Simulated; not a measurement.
# Cd4P6Cl2As, a composed functional: a self-consistent calculation at fixed positions

Program: an electronic-structure code (development build), plane waves with its own PAW datasets. The cell is a crystal's, with a point defect. It was generated, and needn't be a real material.

## Input

Lengths are in Å, energies in eV and positions fractional. Keys for the starting density, mixing and convergence are left out.

```yaml
crystal:
  lattice:
    - [3.962221, 4.621556, 0.014134]
    - [4.010432, -4.664321, -0.010661]
    - [1.412895, -0.028076, -7.557385]
  atoms:
    - { symbol: Cd, position: [0.180835, 0.874513, 0.995759] }
    - { symbol: Cd, position: [0.880961, 0.1619, 0.484542] }
    - { symbol: Cd, position: [0.644044, 0.340324, 0.917774] }
    - { symbol: Cd, position: [0.369197, 0.646851, 0.40577] }
    - { symbol: P, position: [0.172277, 0.088444, 0.703637] }
    - { symbol: P, position: [0.075479, 0.146724, 0.165399] }
    - { symbol: P, position: [0.069121, 0.451739, 0.955318] }
    - { symbol: P, position: [0.438275, 0.028439, 0.452238] }
    - { symbol: P, position: [0.407357, 0.310025, 0.247314] }
    - { symbol: P, position: [0.335707, 0.439713, 0.73012] }
    - { symbol: Cl, position: [0.559355, 0.893169, 0.010656] }
    - { symbol: Cl, position: [0.910905, 0.57298, 0.493511] }
    - { symbol: As, position: [0.653613, 0.752353, 0.71275] }
kpoints:
  mp_grid: { grid: [3, 3, 3], shift: [0.5, 0.5, 0.0] }
magnetization:
  spin_polarized: false
scf:
  occupations: { method: gaussian, width: 0.0587 }
  lower_state_search: "off"
hamiltonian:
  pseudopotentials: { kind: paw }
  xc: { exchange: b88, correlation: pbe }
basis:
  ecutwfc: 420
```

## Result

- Free energy: -44678.8909 eV per cell, -3436.8378 eV per atom (its zero depends on the PAW datasets)
- Energy extrapolated to zero smearing: -44678.8875 eV per cell
- Valence electrons: 139
- k-points at the start of the run: 14
- Spin: not polarised

Electrons near each atom are the smooth valence density's integral over a sphere (radii in Å: Cd 1.40, P 1.39, Cl 1.28, As 1.40). The spheres may overlap, only waves up to 11 Å⁻¹ are summed, and the values aren't ionic charges.

| Atom | Electrons |
|---|---|
| Cd 1 | 19.03 |
| Cd 2 | 18.76 |
| Cd 3 | 18.74 |
| Cd 4 | 18.83 |
| P 5 | 4.51 |
| P 6 | 4.65 |
| P 7 | 4.55 |
| P 8 | 4.58 |
| P 9 | 4.61 |
| P 10 | 4.75 |
| Cl 11 | 6.30 |
| Cl 12 | 6.22 |
| As 13 | 13.88 |

Long-wave Fourier components of the smooth valence density, as its integral over the cell times exp(-iG·r), in electrons:

| h k l | d, Å | Re | Im |
|---|---|---|---|
| 0 0 1 | 7.558 | -1.95 | 10.7 |
| 0 1 0 | 6.017 | 1.82 | 4.26 |
| 1 0 0 | 5.962 | -10.6 | -0.50 |
| 0 1 1 | 5.078 | 5.24 | -2.51 |
| 1 0 1 | 5.025 | -24.8 | -12.8 |
| 1 -1 0 | 4.643 | -6.80 | 8.92 |
| 0 1 -1 | 4.408 | 8.11 | 1.48 |
| 1 0 -1 | 4.399 | 13.2 | -3.03 |
| 1 -1 -1 | 3.966 | -15.6 | -54.0 |
| 1 -1 1 | 3.946 | 3.42 | -36.4 |
| 1 1 0 | 3.919 | 36.6 | -18.0 |
| 0 0 2 | 3.779 | 38.4 | 24.1 |
| 1 1 1 | 3.773 | 7.15 | -8.39 |
| 0 1 2 | 3.431 | 15.2 | -20.5 |

This state isn't known to be the ground state.
